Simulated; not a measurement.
# Sb2, PBE: a self-consistent calculation at fixed positions

Program: an electronic-structure code (development build), plane waves with its own PAW datasets. The system is an isolated atom, molecule or cluster in a periodic box.

## Input

Lengths are in Å, energies in eV and positions fractional. Keys for the starting density, mixing and convergence are left out.

```yaml
crystal:
  lattice:
    - [8.559071, 0.0, 0.0]
    - [0.0, 8.630236, 0.0]
    - [0.0, 0.0, 7.726385]
  atoms:
    - { symbol: Sb, position: [0.176348, 0.117035, 0.942999] }
    - { symbol: Sb, position: [0.095183, 0.184135, 0.256388] }
kpoints:
  mp_grid: { grid: [1, 1, 1], shift: [0.0, 0.0, 0.0] }
magnetization:
  spin_polarized: false
scf:
  occupations: { method: fermi_dirac }
  lower_state_search: "off"
hamiltonian:
  pseudopotentials: { kind: paw }
  xc: pbe
basis:
  ecutwfc: 420
```

## Result

- Free energy: -12966.9506 eV per cell, -6483.4753 eV per atom (its zero depends on the PAW datasets)
- Energy extrapolated to zero smearing: -12966.9504 eV per cell
- Valence electrons: 30
- k-points at the start of the run: 1
- Spin: not polarised

Electrons near each atom are the smooth valence density's integral over a sphere (radii in Å: Sb 1.40). The spheres may overlap, only waves up to 11 Å⁻¹ are summed, and the values aren't ionic charges.

| Atom | Electrons |
|---|---|
| Sb 1 | 12.97 |
| Sb 2 | 12.97 |

Long-wave Fourier components of the smooth valence density, as its integral over the cell times exp(-iG·r), in electrons:

| h k l | d, Å | Re | Im |
|---|---|---|---|
| 0 1 0 | 8.630 | 15.8 | -22.0 |
| 1 0 0 | 8.559 | 17.6 | -20.2 |
| 0 0 1 | 7.726 | 12.2 | -8.85 |
| 1 1 0 | 6.077 | -5.81 | -25.0 |
| 1 -1 0 | 6.077 | 22.9 | 2.13 |
| 0 1 1 | 5.756 | -0.02 | -9.37 |
| 0 1 -1 | 5.756 | 17.1 | -5.67 |
| 1 0 1 | 5.735 | 1.71 | -18.7 |
| 1 0 -1 | 5.735 | 8.12 | -1.87 |
| 1 1 1 | 4.777 | -10.5 | -9.12 |
| 1 1 -1 | 4.777 | 4.72 | -11.2 |
| 1 -1 1 | 4.777 | 17.6 | -10.4 |
| 1 -1 -1 | 4.777 | 2.25 | 1.98 |
| 0 2 0 | 4.315 | -6.49 | -19.5 |

This state isn't known to be the ground state.
